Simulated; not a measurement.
# EuF3Cs, PBE +U: a self-consistent calculation at fixed positions

Program: an electronic-structure code (development build), plane waves with its own PAW datasets. The cell is a known structure type with other elements put in, at an estimated volume. It was generated, and needn't be a real material.

## Input

Lengths are in Å, energies in eV and positions fractional. Keys for the starting density, mixing and convergence are left out.

```yaml
crystal:
  lattice:
    - [5.02221022, 0.0, 0.0]
    - [0.0, 5.02221022, 0.0]
    - [0.0, 0.0, 5.02221022]
  atoms:
    - { symbol: Eu, position: [0.0, 0.0, 0.0], spin: 7.0 }
    - { symbol: F, position: [0.5, 0.0, 0.0] }
    - { symbol: F, position: [0.0, 0.5, 0.0] }
    - { symbol: F, position: [0.0, 0.0, 0.5] }
    - { symbol: Cs, position: [0.5, 0.5, 0.5] }
kpoints:
  mp_grid: { grid: [4, 4, 4], shift: [0.0, 0.0, 0.0] }
magnetization:
  spin_polarized: true
scf:
  occupations: { method: gaussian, width: 0.0822 }
hamiltonian:
  pseudopotentials: { kind: paw }
  xc: pbe
  hubbard:
    projectors: all-electron-ortho-atomic
    sites: [{ species: Eu, l: f, u_eff: 2.95 }]
basis:
  ecutwfc: 420
```

## Result

- Free energy: -16870.3618 eV per cell, -3374.0724 eV per atom (its zero depends on the PAW datasets)
- Energy extrapolated to zero smearing: -16870.3618 eV per cell
- Valence electrons: 47
- k-points at the start of the run: 10
- Spin: collinear
- Total spin moment of the cell: about 7.0 μB

Electrons near each atom are the smooth valence density's integral over a sphere (radii in Å: Eu 1.40, F 0.96, Cs 1.40). The spheres may overlap, only waves up to 11 Å⁻¹ are summed, and the values aren't ionic charges. The spin moments are the program's own, from other spheres that don't overlap.

| Atom | Electrons | Spin moment, μB |
|---|---|---|
| Eu 1 | 14.83 | 6.77 |
| F 2 | 6.67 | -0.01 |
| F 3 | 6.67 | -0.01 |
| F 4 | 6.67 | -0.01 |
| Cs 5 | 6.67 | 0.00 |

Eigenvalues of the Hubbard occupation matrices (spin up; spin down):

- Eu 1 4f: 1.00 1.00 1.00 1.00 1.00 1.00 1.00; 0.00 0.00 0.00 0.00 0.00 0.00 0.00

Long-wave Fourier components of the smooth valence density, as its integral over the cell times exp(-iG·r), in electrons:

| h k l | d, Å | Re | Im |
|---|---|---|---|
| 0 0 1 | 5.022 | 14.2 | 0.00 |
| 0 1 0 | 5.022 | 14.2 | 0.00 |
| 1 0 0 | 5.022 | 14.2 | 0.00 |
| 0 1 1 | 3.551 | 9.17 | 0.00 |
| 0 1 -1 | 3.551 | 9.17 | 0.00 |
| 1 0 1 | 3.551 | 9.17 | 0.00 |
| 1 0 -1 | 3.551 | 9.17 | 0.00 |
| 1 1 0 | 3.551 | 9.17 | 0.00 |
| 1 -1 0 | 3.551 | 9.17 | 0.00 |
| 1 1 1 | 2.900 | -9.56 | 0.00 |
| 1 1 -1 | 2.900 | -9.56 | 0.00 |
| 1 -1 1 | 2.900 | -9.56 | 0.00 |
| 1 -1 -1 | 2.900 | -9.56 | 0.00 |
| 0 0 2 | 2.511 | 25.1 | 0.00 |

This state isn't known to be the ground state.
